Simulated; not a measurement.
# Mn2F4, PBE +U with spin-orbit coupling: a self-consistent calculation at fixed positions

Program: an electronic-structure code (development build), plane waves with its own PAW datasets. The cell is a known structure type with other elements put in, at an estimated volume. It was generated, and needn't be a real material.

## Input

Lengths are in Å, energies in eV and positions fractional. Keys for the starting density, mixing and convergence are left out.

```yaml
crystal:
  lattice:
    - [2.550016, 2.550016, 5.100032]
    - [5.100032, 2.550016, 2.550016]
    - [2.550016, 5.100032, 2.550016]
  atoms:
    - { symbol: Mn, position: [0.0, 0.0, 0.0], spin: 4.5, spin_axis: [1.0, 0.0, 0.0] }
    - { symbol: Mn, position: [0.5, 0.5, 0.5], spin: 4.5, spin_axis: [-0.5, 0.86602, 0.0] }
    - { symbol: F, position: [0.125, 0.125, 0.125] }
    - { symbol: F, position: [0.625, 0.625, 0.625] }
    - { symbol: F, position: [0.375, 0.375, 0.375] }
    - { symbol: F, position: [0.875, 0.875, 0.875] }
kpoints:
  mp_grid: { grid: [6, 6, 6], shift: [0.5, 0.5, 0.5] }
magnetization:
  noncollinear: true
  spin_orbit: true
scf:
  occupations: { method: fermi_dirac }
hamiltonian:
  pseudopotentials: { kind: paw_fr }
  xc: pbe
  hubbard:
    projectors: all-electron-ortho-atomic
    sites: [{ species: Mn, l: d, u_eff: 1.08 }]
basis:
  ecutwfc: 420
```

## Result

- Free energy: -11033.5716 eV per cell, -1838.9286 eV per atom (its zero depends on the PAW datasets)
- Energy extrapolated to zero smearing: -11033.5716 eV per cell
- Valence electrons: 58
- k-points at the start of the run: 108
- Spin: spinor wavefunctions
- Total spin moment of the cell: about (0.0, 0.0, 0.0) μB

Electrons near each atom are the smooth valence density's integral over a sphere (radii in Å: Mn 1.40, F 0.96). The spheres may overlap, only waves up to 11 Å⁻¹ are summed, and the values aren't ionic charges. The spin moments are the program's own, under a smooth weight round each atom that overlaps its neighbours', so an atom can show some of a neighbour's spin and they needn't add up to the total.

| Atom | Electrons | Spin moment (x, y, z), μB |
|---|---|---|
| Mn 1 | 13.99 | 4.04, -1.51, 0.00 |
| Mn 2 | 13.99 | -4.05, 1.49, 0.00 |
| F 3 | 6.75 | -0.19, 0.07, 0.00 |
| F 4 | 6.75 | 0.19, -0.07, 0.00 |
| F 5 | 6.75 | 0.19, -0.07, 0.00 |
| F 6 | 6.75 | -0.19, 0.07, 0.00 |

Eigenvalues of the Hubbard occupation matrices (spin and orbital together):

- Mn 1 3d: 0.02 0.02 0.07 0.07 0.07 1.00 1.00 1.00 1.00 1.00
- Mn 2 3d: 0.02 0.02 0.07 0.07 0.07 1.00 1.00 1.00 1.00 1.00

Long-wave Fourier components of the smooth valence density, as its integral over the cell times exp(-iG·r), in electrons:

| h k l | d, Å | Re | Im |
|---|---|---|---|
| 1 0 1 | 2.945 | 20.5 | 0.00 |
| 0 1 1 | 2.945 | 20.5 | 0.00 |
| 1 1 0 | 2.945 | 20.5 | 0.00 |
| 2 2 2 | 2.945 | 20.4 | 0.00 |
| 1 1 2 | 2.550 | -1.27 | 0.00 |
| 2 1 1 | 2.550 | -1.27 | 0.00 |
| 1 2 1 | 2.550 | -1.27 | 0.00 |
| 3 2 3 | 1.803 | 27.8 | 0.00 |
| 0 1 -1 | 1.803 | 27.8 | 0.00 |
| 1 0 -1 | 1.803 | 27.8 | 0.00 |
| 1 -1 0 | 1.803 | 27.8 | 0.00 |
| 2 3 3 | 1.803 | 27.8 | 0.00 |
| 3 3 2 | 1.803 | 27.8 | 0.00 |
| 2 1 3 | 1.538 | 11.1 | 0.00 |

This state isn't known to be the ground state.
